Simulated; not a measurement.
# Ti4C2S2, PBE: a self-consistent calculation at fixed positions

Program: an electronic-structure code (development build), plane waves with its own PAW datasets. The cell is strained, with displaced atoms. It was generated, and needn't be a real material.

## Input

Lengths are in Å, energies in eV and positions fractional. Keys for the starting density, mixing and convergence are left out.

```yaml
crystal:
  lattice:
    - [1.589023, 2.743025, -0.011089]
    - [-1.60324, 2.751233, -0.013253]
    - [0.007547, -0.049035, 11.145654]
  atoms:
    - { symbol: Ti, position: [0.314368, 0.356925, 0.076771] }
    - { symbol: Ti, position: [0.655988, 0.691703, 0.602033] }
    - { symbol: Ti, position: [0.298865, 0.3324, 0.401159] }
    - { symbol: Ti, position: [0.702674, 0.653803, 0.906863] }
    - { symbol: C, position: [0.004428, 0.055874, 0.006295] }
    - { symbol: C, position: [0.938703, 0.087442, 0.491277] }
    - { symbol: S, position: [0.652897, 0.719594, 0.265178] }
    - { symbol: S, position: [0.319297, 0.339041, 0.761926] }
kpoints:
  mp_grid: { grid: [6, 6, 2], shift: [0.0, 0.5, 0.0] }
magnetization:
  spin_polarized: false
scf:
  occupations: { method: fermi_dirac }
  lower_state_search: "off"
hamiltonian:
  pseudopotentials: { kind: paw }
  xc: pbe
basis:
  ecutwfc: 420
```

## Result

- Free energy: -12312.6577 eV per cell, -1539.0822 eV per atom (its zero depends on the PAW datasets)
- Energy extrapolated to zero smearing: -12312.6183 eV per cell
- Valence electrons: 68
- k-points at the start of the run: 36
- Spin: not polarised

Electrons near each atom are the smooth valence density's integral over a sphere (radii in Å: Ti 1.40, C 1.06, S 1.32). The spheres may overlap, only waves up to 11 Å⁻¹ are summed, and the values aren't ionic charges.

| Atom | Electrons |
|---|---|
| Ti 1 | 11.73 |
| Ti 2 | 11.21 |
| Ti 3 | 11.73 |
| Ti 4 | 11.65 |
| C 5 | 4.21 |
| C 6 | 3.99 |
| S 7 | 5.60 |
| S 8 | 5.63 |

Long-wave Fourier components of the smooth valence density, as its integral over the cell times exp(-iG·r), in electrons:

| h k l | d, Å | Re | Im |
|---|---|---|---|
| 0 0 1 | 11.145 | 1.10 | 0.84 |
| 0 0 2 | 5.573 | 13.6 | 2.65 |
| 0 0 3 | 3.715 | 5.18 | -1.09 |
| 0 0 4 | 2.786 | -9.43 | -2.58 |
| 0 1 0 | 2.766 | -11.6 | -0.95 |
| 1 0 0 | 2.754 | -8.43 | -0.01 |
| 1 1 0 | 2.747 | -14.5 | -0.86 |
| 0 1 -1 | 2.688 | 6.59 | 0.35 |
| 0 1 1 | 2.681 | -10.8 | -0.88 |
| 1 0 -1 | 2.676 | 10.5 | 0.21 |
| 1 1 -1 | 2.673 | -7.82 | 1.37 |
| 1 0 1 | 2.671 | -8.68 | -1.32 |
| 1 1 1 | 2.662 | 8.72 | 0.67 |
| 0 1 -2 | 2.483 | -2.46 | -1.74 |

This state isn't known to be the ground state.
